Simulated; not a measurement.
# Fe2Cd2, r2SCAN: a self-consistent calculation at fixed positions

Program: an electronic-structure code (development build), plane waves with its own PAW datasets. The cell is a known structure type with other elements put in, then strained and with its atoms displaced. It was generated, and needn't be a real material.

## Input

Lengths are in Å, energies in eV and positions fractional. Keys for the starting density, mixing and convergence are left out.

```yaml
crystal:
  lattice:
    - [2.890729, 0.022265, -0.008482]
    - [0.022265, 2.851897, 0.059072]
    - [-0.026153, 0.182137, 8.739871]
  atoms:
    - { symbol: Fe, position: [0.956045, 0.476052, 0.625886] }
    - { symbol: Fe, position: [0.427882, 0.002877, 0.419786] }
    - { symbol: Cd, position: [0.008574, 0.537825, 0.11937] }
    - { symbol: Cd, position: [0.399386, 0.010304, 0.843718] }
kpoints:
  mp_grid: { grid: [6, 6, 2], shift: [0.5, 0.5, 0.5] }
magnetization:
  spin_polarized: false
scf:
  occupations: { method: fermi_dirac }
  lower_state_search: "off"
hamiltonian:
  pseudopotentials: { kind: paw }
  xc: r2scan
basis:
  ecutwfc: 500
```

## Result

- Free energy: -25503.4964 eV per cell, -6375.8741 eV per atom (its zero depends on the PAW datasets)
- Energy extrapolated to zero smearing: -25503.3952 eV per cell
- Valence electrons: 72
- k-points at the start of the run: 36
- Spin: not polarised

Electrons near each atom are the smooth valence density's integral over a sphere (radii in Å: Fe 1.40, Cd 1.40). The spheres may overlap, only waves up to 11 Å⁻¹ are summed, and the values aren't ionic charges.

| Atom | Electrons |
|---|---|
| Fe 1 | 15.42 |
| Fe 2 | 15.17 |
| Cd 3 | 18.76 |
| Cd 4 | 18.92 |

Long-wave Fourier components of the smooth valence density, as its integral over the cell times exp(-iG·r), in electrons:

| h k l | d, Å | Re | Im |
|---|---|---|---|
| 0 0 1 | 8.734 | 0.18 | 6.34 |
| 0 0 2 | 4.367 | 1.95 | -3.30 |
| 0 0 3 | 2.911 | -13.9 | -11.1 |
| 1 0 0 | 2.890 | 3.27 | -10.3 |
| 0 1 0 | 2.850 | 0.43 | 0.35 |
| 1 0 -1 | 2.749 | 3.37 | 2.41 |
| 0 1 1 | 2.743 | -0.13 | 9.07 |
| 1 0 1 | 2.739 | 6.11 | -7.54 |
| 0 1 -1 | 2.677 | -7.54 | -2.91 |
| 0 1 2 | 2.433 | 2.30 | 40.0 |
| 1 0 -2 | 2.417 | -12.4 | 36.8 |
| 1 0 2 | 2.403 | 11.3 | -36.3 |
| 0 1 -2 | 2.342 | -1.63 | -37.9 |
| 0 0 4 | 2.183 | -30.2 | -0.27 |

This state isn't known to be the ground state.
